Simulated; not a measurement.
# P8Fe8, r2SCAN: a self-consistent calculation at fixed positions

Program: an electronic-structure code (development build), plane waves with its own PAW datasets. The cell is a known structure type with other elements put in, at an estimated volume. It was generated, and needn't be a real material.

## Input

Lengths are in Å, energies in eV and positions fractional. Keys for the starting density, mixing and convergence are left out.

```yaml
crystal:
  lattice:
    - [10.773202, 0.0, 0.0]
    - [0.0, 5.931464, 0.0]
    - [-0.559776, 0.0, 5.921832]
  atoms:
    - { symbol: P, position: [0.407, 0.284, 0.849] }
    - { symbol: P, position: [0.093, 0.784, 0.651] }
    - { symbol: P, position: [0.593, 0.716, 0.151] }
    - { symbol: P, position: [0.907, 0.216, 0.349] }
    - { symbol: Fe, position: [0.3551, 0.7905, 0.7529] }
    - { symbol: Fe, position: [0.1449, 0.2905, 0.7471] }
    - { symbol: Fe, position: [0.6449, 0.2095, 0.2471] }
    - { symbol: Fe, position: [0.8551, 0.7095, 0.2529] }
    - { symbol: Fe, position: [0.3597, 0.3783, 0.3436] }
    - { symbol: Fe, position: [0.1403, 0.8783, 0.1564] }
    - { symbol: Fe, position: [0.6403, 0.6217, 0.6564] }
    - { symbol: Fe, position: [0.8597, 0.1217, 0.8436] }
    - { symbol: P, position: [0.5955, 0.132, 0.7453] }
    - { symbol: P, position: [0.9045, 0.632, 0.7547] }
    - { symbol: P, position: [0.4045, 0.868, 0.2547] }
    - { symbol: P, position: [0.0955, 0.368, 0.2453] }
kpoints:
  mp_grid: { grid: [2, 3, 3], shift: [0.0, 0.0, 0.5] }
magnetization:
  spin_polarized: false
scf:
  occupations: { method: fermi_dirac, width: 0.0149 }
  lower_state_search: "off"
hamiltonian:
  pseudopotentials: { kind: paw }
  xc: r2scan
basis:
  ecutwfc: 500
```

## Result

- Free energy: -41922.0913 eV per cell, -2620.1307 eV per atom (its zero depends on the PAW datasets)
- Energy extrapolated to zero smearing: -41922.0814 eV per cell
- Valence electrons: 168
- k-points at the start of the run: 8
- Spin: not polarised

Electrons near each atom are the smooth valence density's integral over a sphere (radii in Å: P 1.39, Fe 1.40). The spheres may overlap, only waves up to 11 Å⁻¹ are summed, and the values aren't ionic charges.

| Atom | Electrons |
|---|---|
| P 1 | 4.12 |
| P 2 | 4.12 |
| P 3 | 4.12 |
| P 4 | 4.12 |
| Fe 5 | 14.80 |
| Fe 6 | 14.80 |
| Fe 7 | 14.80 |
| Fe 8 | 14.80 |
| Fe 9 | 14.78 |
| Fe 10 | 14.78 |
| Fe 11 | 14.78 |
| Fe 12 | 14.78 |
| P 13 | 4.13 |
| P 14 | 4.13 |
| P 15 | 4.13 |
| P 16 | 4.13 |

Long-wave Fourier components of the smooth valence density, as its integral over the cell times exp(-iG·r), in electrons:

| h k l | d, Å | Re | Im |
|---|---|---|---|
| 1 0 -1 | 5.404 | 5.97 | 0.00 |
| 2 0 0 | 5.363 | -14.0 | 0.00 |
| 1 1 0 | 5.191 | 11.7 | 0.00 |
| 1 -1 0 | 5.191 | 11.7 | 0.00 |
| 1 0 1 | 4.989 | 19.3 | 0.00 |
| 0 1 1 | 4.191 | 19.6 | 0.00 |
| 0 1 -1 | 4.191 | 19.6 | 0.00 |
| 1 1 -1 | 3.995 | -23.2 | 0.00 |
| 1 -1 -1 | 3.995 | 23.2 | 0.00 |
| 2 1 0 | 3.978 | -11.1 | 0.00 |
| 2 -1 0 | 3.978 | 11.1 | 0.00 |
| 1 1 1 | 3.818 | 48.1 | 0.00 |
| 1 -1 1 | 3.818 | -48.1 | 0.00 |
| 2 1 -1 | 3.414 | 29.0 | 0.00 |

This state isn't known to be the ground state.
